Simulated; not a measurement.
# Gd6Sb2O6, a composed functional: a self-consistent calculation at fixed positions

Program: an electronic-structure code (development build), plane waves with its own PAW datasets. The cell is a known structure type with other elements put in, at an estimated volume. It was generated, and needn't be a real material.

## Input

Lengths are in Å, energies in eV and positions fractional. Keys for the starting density, mixing and convergence are left out.

```yaml
crystal:
  lattice:
    - [0.0, 3.93353562, 0.0]
    - [6.63804661, -1.96676781, 0.0]
    - [-1.00939907, 1.96676781, -10.44915791]
  atoms:
    - { symbol: Gd, position: [0.11901, 0.79415, 0.55613] }
    - { symbol: Gd, position: [0.88099, 0.20585, 0.44387] }
    - { symbol: Gd, position: [0.34352, 0.89398, 0.20694] }
    - { symbol: Gd, position: [0.65648, 0.10602, 0.79306] }
    - { symbol: Gd, position: [0.87253, 0.64543, 0.90037] }
    - { symbol: Gd, position: [0.12747, 0.35457, 0.09963] }
    - { symbol: Sb, position: [0.38089, 0.44292, 0.68114] }
    - { symbol: Sb, position: [0.61911, 0.55708, 0.31886] }
    - { symbol: O, position: [0.311, 0.0315, 0.4095] }
    - { symbol: O, position: [0.689, 0.9685, 0.5905] }
    - { symbol: O, position: [0.3367, 0.6878, 0.0144] }
    - { symbol: O, position: [0.6633, 0.3122, 0.9856] }
    - { symbol: O, position: [0.9358, 0.0679, 0.1963] }
    - { symbol: O, position: [0.0642, 0.9321, 0.8037] }
kpoints:
  mp_grid: { grid: [5, 3, 2], shift: [0.0, 0.0, 0.0] }
magnetization:
  spin_polarized: false
scf:
  occupations: { method: fermi_dirac }
  lower_state_search: "off"
hamiltonian:
  pseudopotentials: { kind: paw }
  xc:
    exchange: { pbe: { weight: 1.0, kappa: 0.948, mu: 0.2658 } }
    correlation: pbesol
basis:
  ecutwfc: 420
```

## Result

- Free energy: -72909.6638 eV per cell, -5207.8331 eV per atom (its zero depends on the PAW datasets)
- Energy extrapolated to zero smearing: -72908.1840 eV per cell
- Valence electrons: 174
- k-points at the start of the run: 16
- Spin: not polarised

Electrons near each atom are the smooth valence density's integral over a sphere (radii in Å: Gd 1.40, Sb 1.40, O 0.95). The spheres may overlap, only waves up to 11 Å⁻¹ are summed, and the values aren't ionic charges.

| Atom | Electrons |
|---|---|
| Gd 1 | 15.87 |
| Gd 2 | 15.87 |
| Gd 3 | 15.95 |
| Gd 4 | 15.95 |
| Gd 5 | 15.93 |
| Gd 6 | 15.93 |
| Sb 7 | 13.22 |
| Sb 8 | 13.22 |
| O 9 | 5.72 |
| O 10 | 5.72 |
| O 11 | 5.68 |
| O 12 | 5.68 |
| O 13 | 5.68 |
| O 14 | 5.68 |

Long-wave Fourier components of the smooth valence density, as its integral over the cell times exp(-iG·r), in electrons:

| h k l | d, Å | Re | Im |
|---|---|---|---|
| 0 0 1 | 10.449 | -1.56 | 0.00 |
| 0 1 0 | 6.607 | 6.49 | 0.00 |
| 0 1 -1 | 5.844 | -14.1 | 0.00 |
| 0 1 1 | 5.357 | -18.8 | 0.00 |
| 0 0 2 | 5.225 | -2.94 | 0.00 |
| 0 1 -2 | 4.304 | -10.9 | 0.00 |
| 0 1 2 | 3.919 | -10.6 | 0.00 |
| 1 0 0 | 3.728 | 6.45 | 0.00 |
| 1 -1 1 | 3.728 | 6.45 | 0.00 |
| 1 0 1 | 3.692 | -12.6 | 0.00 |
| 1 -1 0 | 3.692 | -12.6 | 0.00 |
| 0 0 3 | 3.483 | -14.1 | 0.00 |
| 1 0 -1 | 3.354 | 13.5 | 0.00 |
| 1 -1 2 | 3.354 | 13.5 | 0.00 |

This state isn't known to be the ground state.
